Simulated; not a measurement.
# Co2As2, r2SCAN +U: a self-consistent calculation at fixed positions

Program: an electronic-structure code (development build), plane waves with its own PAW datasets. The cell is a known structure type with other elements put in, at an estimated volume. It was generated, and needn't be a real material.

## Input

Lengths are in Å, energies in eV and positions fractional. Keys for the starting density, mixing and convergence are left out.

```yaml
crystal:
  lattice:
    - [5.10564087, 2.55282044, 2.55282044]
    - [2.55282044, 5.10564087, 2.55282044]
    - [2.55282044, 2.55282044, 5.10564087]
  atoms:
    - { symbol: Co, position: [0.0, 0.0, 0.0], spin: 4.0 }
    - { symbol: Co, position: [0.5, 0.5, 0.5], spin: 4.0 }
    - { symbol: As, position: [0.25, 0.25, 0.25] }
    - { symbol: As, position: [0.75, 0.75, 0.75] }
kpoints:
  mp_grid: { grid: [6, 6, 6], shift: [0.0, 0.0, 0.0] }
magnetization:
  spin_polarized: true
scf:
  occupations: { method: fermi_dirac }
hamiltonian:
  pseudopotentials: { kind: paw }
  xc: r2scan
  hubbard:
    projectors: all-electron-ortho-atomic
    sites: [{ species: Co, l: d, u_eff: 5.69 }]
basis:
  ecutwfc: 500
```

## Result

- Free energy: -19987.4578 eV per cell, -4996.8645 eV per atom (its zero depends on the PAW datasets)
- Energy extrapolated to zero smearing: -19987.4332 eV per cell
- Valence electrons: 64
- k-points at the start of the run: 112 (the crystal's symmetry wasn't imposed)
- Spin: collinear
- Total spin moment of the cell: about 4.3 μB

Electrons near each atom are the smooth valence density's integral over a sphere (radii in Å: Co 1.39, As 1.40). The spheres may overlap, only waves up to 11 Å⁻¹ are summed, and the values aren't ionic charges. The spin moments are the program's own, from other spheres that don't overlap.

| Atom | Electrons | Spin moment, μB |
|---|---|---|
| Co 1 | 16.24 | 2.51 |
| Co 2 | 16.24 | 2.51 |
| As 3 | 14.24 | -0.25 |
| As 4 | 14.24 | -0.25 |

Long-wave Fourier components of the smooth valence density, as the integral over the cell of the density times exp(-iG·r), in electrons:

| h k l | d, Å | Re | Im |
|---|---|---|---|
| 2 2 2 | 2.948 | 4.75 | 0.00 |
| 0 1 1 | 2.948 | 4.78 | 0.00 |
| 1 0 1 | 2.948 | 4.78 | 0.00 |
| 1 1 0 | 2.948 | 4.75 | 0.00 |
| 1 1 2 | 2.553 | 40.6 | 0.00 |
| 2 1 1 | 2.553 | 40.6 | 0.00 |
| 1 2 1 | 2.553 | 40.6 | 0.00 |
| 2 1 2 | 2.343 | -0.08 | 0.00 |
| 1 2 2 | 2.343 | 0.08 | 0.00 |
| 3 2 2 | 1.965 | -0.06 | 0.00 |
| 2 3 2 | 1.965 | 0.06 | 0.00 |
| 3 2 3 | 1.805 | 30.2 | 0.00 |
| 3 3 2 | 1.805 | 30.1 | 0.00 |
| 2 3 3 | 1.805 | 30.2 | 0.00 |

A later search on this cell and these settings reached a state 1.4 meV per atom lower, so the state above isn't the ground state.
